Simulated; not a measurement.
# OBr2, r2SCAN50: a self-consistent calculation at fixed positions

Program: an electronic-structure code (development build), plane waves with its own PAW datasets. The system is an isolated atom, molecule or cluster in a periodic box.

## Input

Lengths are in Å, energies in eV and positions fractional. Keys for the starting density, mixing and convergence are left out.

```yaml
crystal:
  lattice:
    - [9.469584, 0.0, 0.0]
    - [0.0, 10.991674, 0.0]
    - [0.0, 0.0, 9.402228]
  atoms:
    - { symbol: O, position: [0.435273388, 0.470772332, 0.523244307] }
    - { symbol: Br, position: [0.564726612, 0.374998219, 0.43839163] }
    - { symbol: Br, position: [0.529847247, 0.625001781, 0.56160837] }
kpoints:
  mp_grid: { grid: [1, 1, 1], shift: [0, 0, 0] }
magnetization:
  spin_polarized: false
scf:
  occupations: { method: fermi_dirac }
hamiltonian:
  pseudopotentials: { kind: paw }
  xc: r2scan50
basis:
  ecutwfc: 500
```

## Result

- Free energy: -6146.9639 eV per cell, -2048.9880 eV per atom (its zero depends on the PAW datasets)
- Valence electrons: 20
- k-points at the start of the run: 1
- Spin: not polarised

Electrons near each atom are the smooth valence density's integral over a sphere (radii in Å: O 0.95, Br 1.40). The spheres may overlap, only waves up to 11 Å⁻¹ are summed, and the values aren't ionic charges.

| Atom | Electrons |
|---|---|
| O 1 | 5.57 |
| Br 2 | 6.27 |
| Br 3 | 6.01 |

Long-wave Fourier components of the smooth valence density, as its integral over the cell times exp(-iG·r), in electrons:

| h k l | d, Å | Re | Im |
|---|---|---|---|
| 0 1 0 | 10.992 | -15.1 | -1.08 |
| 1 0 0 | 9.470 | -17.4 | 1.30 |
| 0 0 1 | 9.402 | -17.5 | 0.86 |
| 1 1 0 | 7.174 | 13.6 | 0.47 |
| 1 -1 0 | 7.174 | 12.6 | -0.95 |
| 0 1 1 | 7.145 | 10.4 | 0.22 |
| 0 1 -1 | 7.145 | 16.2 | 1.87 |
| 1 0 1 | 6.672 | 16.0 | -1.72 |
| 1 0 -1 | 6.672 | 14.5 | 0.03 |
| 1 1 1 | 5.704 | -9.98 | -0.75 |
| 1 1 -1 | 5.704 | -13.9 | -0.76 |
| 1 -1 1 | 5.704 | -14.4 | 2.29 |
| 1 -1 -1 | 5.704 | -8.05 | -0.96 |
| 0 2 0 | 5.496 | 5.17 | 1.90 |

This state isn't known to be the ground state.
